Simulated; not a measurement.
# AlPd, BLYP: a self-consistent calculation at fixed positions

Program: an electronic-structure code (development build), plane waves with its own PAW datasets. The system is an isolated atom, molecule or cluster in a periodic box.

## Input

Lengths are in Å, energies in eV and positions fractional. Keys for the starting density, mixing and convergence are left out.

```yaml
crystal:
  lattice:
    - [9.952651, 0.0, 0.0]
    - [0.0, 13.429932, 0.0]
    - [0.0, 0.0, 9.514685]
  atoms:
    - { symbol: Al, position: [0.299635, 0.302733, 0.111718] }
    - { symbol: Pd, position: [0.137142, 0.099385, 0.134073] }
kpoints:
  mp_grid: { grid: [1, 1, 1], shift: [0.0, 0.0, 0.0] }
magnetization:
  spin_polarized: false
scf:
  occupations: { method: fermi_dirac }
  lower_state_search: "off"
hamiltonian:
  pseudopotentials: { kind: paw }
  xc: blyp
basis:
  ecutwfc: 420
```

## Result

- Free energy: -7524.3082 eV per cell, -3762.1541 eV per atom (its zero depends on the PAW datasets)
- Energy extrapolated to zero smearing: -7524.2284 eV per cell
- Valence electrons: 21
- k-points at the start of the run: 1
- Spin: not polarised

Electrons near each atom are the smooth valence density's integral over a sphere (radii in Å: Al 1.40, Pd 1.40). The spheres may overlap, only waves up to 11 Å⁻¹ are summed, and the values aren't ionic charges.

| Atom | Electrons |
|---|---|
| Al 1 | 1.50 |
| Pd 2 | 16.92 |

Long-wave Fourier components of the smooth valence density, as its integral over the cell times exp(-iG·r), in electrons:

| h k l | d, Å | Re | Im |
|---|---|---|---|
| 0 1 0 | 13.430 | 13.6 | -12.8 |
| 1 0 0 | 9.953 | 10.6 | -15.5 |
| 0 0 1 | 9.515 | 13.3 | -14.4 |
| 1 1 0 | 7.996 | -0.32 | -15.7 |
| 1 -1 0 | 7.996 | 18.7 | -3.92 |
| 0 1 1 | 7.764 | -0.14 | -17.9 |
| 0 1 -1 | 7.764 | 17.3 | 1.61 |
| 1 0 1 | 6.878 | -3.95 | -17.5 |
| 1 0 -1 | 6.878 | 17.3 | -2.22 |
| 0 2 0 | 6.715 | 3.66 | -14.5 |
| 1 1 1 | 6.122 | -11.6 | -9.94 |
| 1 1 -1 | 6.122 | 11.1 | -9.88 |
| 1 -1 1 | 6.122 | 9.10 | -15.4 |
| 1 -1 -1 | 6.122 | 14.7 | 10.4 |

This state isn't known to be the ground state.
